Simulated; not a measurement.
# N4P2Li2, a composed functional: a self-consistent calculation at fixed positions

Program: an electronic-structure code (development build), plane waves with its own PAW datasets. The cell is strained, with displaced atoms. It was generated, and needn't be a real material.

## Input

Lengths are in Å, energies in eV and positions fractional. Keys for the starting density, mixing and convergence are left out.

```yaml
crystal:
  lattice:
    - [-0.073921, 4.598003, 0.101405]
    - [4.761165, -0.073921, 0.001501]
    - [2.342454, 2.183155, -3.439191]
  atoms:
    - { symbol: "N", position: [0.397559, 0.299399, 0.738578] }
    - { symbol: "N", position: [0.692899, 0.09571, 0.276435] }
    - { symbol: "N", position: [0.862248, 0.942602, 0.770369] }
    - { symbol: "N", position: [0.047573, 0.620058, 0.258411] }
    - { symbol: P, position: [0.010637, 0.983778, 0.983991] }
    - { symbol: P, position: [0.730606, 0.248207, 0.496143] }
    - { symbol: Li, position: [0.50628, 0.509625, 0.995264] }
    - { symbol: Li, position: [0.251087, 0.715831, 0.519025] }
kpoints:
  mp_grid: { grid: [5, 5, 5], shift: [0.0, 0.5, 0.0] }
magnetization:
  spin_polarized: false
scf:
  occupations: { method: cold, width: 0.0229 }
  lower_state_search: "off"
hamiltonian:
  pseudopotentials: { kind: paw }
  xc: { exchange: { slater: 0.78, pbe: 0.22 }, correlation: pbe }
basis:
  ecutwfc: 420
```

## Result

- Free energy: -3332.5213 eV per cell, -416.5652 eV per atom (its zero depends on the PAW datasets)
- Energy extrapolated to zero smearing: -3332.5213 eV per cell
- Valence electrons: 36
- k-points at the start of the run: 63
- Spin: not polarised

Electrons near each atom are the smooth valence density's integral over a sphere (radii in Å: N 1.02, P 1.39, Li 1.40). The spheres may overlap, only waves up to 11 Å⁻¹ are summed, and the values aren't ionic charges.

| Atom | Electrons |
|---|---|
| N 1 | 5.26 |
| N 2 | 5.19 |
| N 3 | 5.34 |
| N 4 | 5.20 |
| P 5 | 7.34 |
| P 6 | 7.61 |
| Li 7 | 3.23 |
| Li 8 | 3.30 |

Long-wave Fourier components of the smooth valence density, as the integral over the cell of the density times exp(-iG·r), in electrons:

| h k l | d, Å | Re | Im |
|---|---|---|---|
| 0 1 0 | 3.935 | 2.85 | -1.91 |
| 0 1 1 | 3.928 | 3.49 | 3.78 |
| 1 0 0 | 3.917 | 1.79 | 3.51 |
| 1 0 1 | 3.760 | 3.27 | -3.10 |
| 0 0 1 | 3.488 | -0.63 | 0.47 |
| 1 -1 0 | 3.358 | -0.07 | 0.06 |
| 1 1 1 | 3.254 | 0.01 | 0.09 |
| 1 -1 -1 | 2.458 | 5.15 | -10.0 |
| 1 1 0 | 2.419 | 4.37 | 10.9 |
| 1 -1 1 | 2.382 | 6.07 | 9.04 |
| 0 2 1 | 2.380 | -3.61 | 0.08 |
| 1 1 2 | 2.341 | 4.00 | -9.03 |
| 2 0 1 | 2.296 | -3.51 | 0.55 |
| 1 0 -1 | 2.113 | -1.91 | 2.89 |

This state isn't known to be the ground state.
